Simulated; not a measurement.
# Fe6Sn2, PBE: a self-consistent calculation at fixed positions

Program: an electronic-structure code (development build), plane waves with its own PAW datasets. The cell is a slab in vacuum. It was generated, and needn't be a real material.

## Input

Lengths are in Å, energies in eV and positions fractional. Keys for the starting density, mixing and convergence are left out.

```yaml
crystal:
  lattice:
    - [3.751486, 0.0, 0.0]
    - [0.011701, 3.721536, 0.0]
    - [0.0, 0.0, 23.0723726]
  atoms:
    - { symbol: Fe, position: [0.069006, 0.517353, 0.46656888] }
    - { symbol: Fe, position: [0.896817, 0.486111, 0.63159402] }
    - { symbol: Fe, position: [0.503072, 0.95539, 0.47510096] }
    - { symbol: Fe, position: [0.459201, 0.039303, 0.62175425] }
    - { symbol: Fe, position: [0.504823, 0.446589, 0.36912057] }
    - { symbol: Fe, position: [0.410214, 0.511287, 0.57216979] }
    - { symbol: Sn, position: [0.924835, 0.024055, 0.36840598] }
    - { symbol: Sn, position: [0.99102, 0.018314, 0.54523721] }
kpoints:
  mp_grid: { grid: [5, 5, 1], shift: [0.0, 0.5, 0.0] }
magnetization:
  spin_polarized: false
scf:
  occupations: { method: fermi_dirac, width: 0.0385 }
  lower_state_search: "off"
hamiltonian:
  pseudopotentials: { kind: paw }
  xc: pbe
efield:
  axis: 3
  dipole_correction: true
basis:
  ecutwfc: 420
```

## Result

- Free energy: -38921.7566 eV per cell, -4865.2196 eV per atom (its zero depends on the PAW datasets)
- Energy extrapolated to zero smearing: -38921.6935 eV per cell
- Valence electrons: 124
- k-points at the start of the run: 13
- Spin: not polarised

Electrons near each atom are the smooth valence density's integral over a sphere (radii in Å: Fe 1.40, Sn 1.40). The spheres may overlap, only waves up to 11 Å⁻¹ are summed, and the values aren't ionic charges.

| Atom | Electrons |
|---|---|
| Fe 1 | 15.65 |
| Fe 2 | 15.72 |
| Fe 3 | 15.74 |
| Fe 4 | 16.09 |
| Fe 5 | 15.63 |
| Fe 6 | 16.40 |
| Sn 7 | 12.44 |
| Sn 8 | 12.81 |

Long-wave Fourier components of the smooth valence density, as the integral over the cell of the density times exp(-iG·r), in electrons:

| h k l | d, Å | Re | Im |
|---|---|---|---|
| 0 0 1 | 23.072 | -101 | 5.93 |
| 0 0 2 | 11.536 | 47.0 | -10.5 |
| 0 0 3 | 7.691 | 6.49 | 11.9 |
| 0 0 4 | 5.768 | -31.7 | -8.35 |
| 0 0 5 | 4.614 | 22.5 | -0.10 |
| 0 0 6 | 3.845 | 5.10 | 10.9 |
| 1 0 0 | 3.752 | -8.78 | -2.17 |
| 0 1 0 | 3.721 | -6.41 | -5.22 |
| 1 0 1 | 3.703 | 8.59 | 4.00 |
| 1 0 -1 | 3.703 | 4.83 | 4.98 |
| 0 1 1 | 3.674 | 3.60 | 1.20 |
| 0 1 -1 | 3.674 | 4.44 | 3.33 |
| 1 0 2 | 3.568 | -4.55 | -7.34 |
| 1 0 -2 | 3.568 | 1.92 | -11.4 |

This state isn't known to be the ground state. Spin polarisation was switched off, and a magnetic state may lie much lower.
